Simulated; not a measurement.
# Lu2Na2S4, a composed functional: a self-consistent calculation at fixed positions

Program: an electronic-structure code (development build), plane waves with its own PAW datasets. The cell is a slab in vacuum. It was generated, and needn't be a real material.

## Input

Lengths are in Å, energies in eV and positions fractional. Keys for the starting density, mixing and convergence are left out.

```yaml
crystal:
  lattice:
    - [3.968156, 0.0, 0.0]
    - [-2.046495, 3.335967, 0.0]
    - [0.0, 0.0, 24.312517]
  atoms:
    - { symbol: Lu, position: [0.348978, 0.670866, 0.106972] }
    - { symbol: Lu, position: [0.041667, 0.114139, 0.378187] }
    - { symbol: Na, position: [0.805233, 0.409482, 0.241662] }
    - { symbol: Na, position: [0.341679, 0.819643, 0.527666] }
    - { symbol: S, position: [0.065062, 0.027776, 0.160478] }
    - { symbol: S, position: [0.670675, 0.400698, 0.447377] }
    - { symbol: S, position: [0.714657, 0.283085, 0.035287] }
    - { symbol: S, position: [0.332974, 0.72746, 0.311899] }
kpoints:
  mp_grid: { grid: [5, 5, 1], shift: [0.5, 0.0, 0.0] }
magnetization:
  spin_polarized: false
scf:
  occupations: { method: fermi_dirac }
  lower_state_search: "off"
hamiltonian:
  pseudopotentials: { kind: paw }
  xc: { exchange: r2scan, correlation: pbesol }
basis:
  ecutwfc: 500
```

## Result

- Free energy: -36140.1675 eV per cell, -4517.5209 eV per atom (its zero depends on the PAW datasets)
- Energy extrapolated to zero smearing: -36140.1242 eV per cell
- Valence electrons: 92
- k-points at the start of the run: 13
- Spin: not polarised

Electrons near each atom are the smooth valence density's integral over a sphere (radii in Å: Lu 1.40, Na 1.40, S 1.32). The spheres may overlap, only waves up to 11 Å⁻¹ are summed, and the values aren't ionic charges.

| Atom | Electrons |
|---|---|
| Lu 1 | 22.84 |
| Lu 2 | 22.71 |
| Na 3 | 8.32 |
| Na 4 | 8.17 |
| S 5 | 5.54 |
| S 6 | 5.39 |
| S 7 | 5.19 |
| S 8 | 5.45 |

Long-wave Fourier components of the smooth valence density, as its integral over the cell times exp(-iG·r), in electrons:

| h k l | d, Å | Re | Im |
|---|---|---|---|
| 0 0 1 | 24.312 | -5.59 | -53.7 |
| 0 0 2 | 12.156 | 9.13 | -3.30 |
| 0 0 3 | 8.104 | -2.29 | -32.4 |
| 0 0 4 | 6.078 | -26.6 | -11.4 |
| 0 0 5 | 4.862 | -7.65 | 13.6 |
| 0 0 6 | 4.052 | -12.1 | -9.11 |
| 0 0 7 | 3.473 | -10.3 | 35.2 |
| 1 -1 0 | 3.438 | -6.78 | 17.9 |
| 1 -1 1 | 3.405 | -0.10 | 4.97 |
| 1 -1 -1 | 3.405 | -22.7 | 8.11 |
| 1 0 0 | 3.382 | 4.73 | -17.0 |
| 1 0 1 | 3.350 | -21.2 | -10.4 |
| 1 0 -1 | 3.350 | -7.07 | 7.54 |
| 0 1 0 | 3.336 | 1.57 | 4.21 |

This state isn't known to be the ground state.
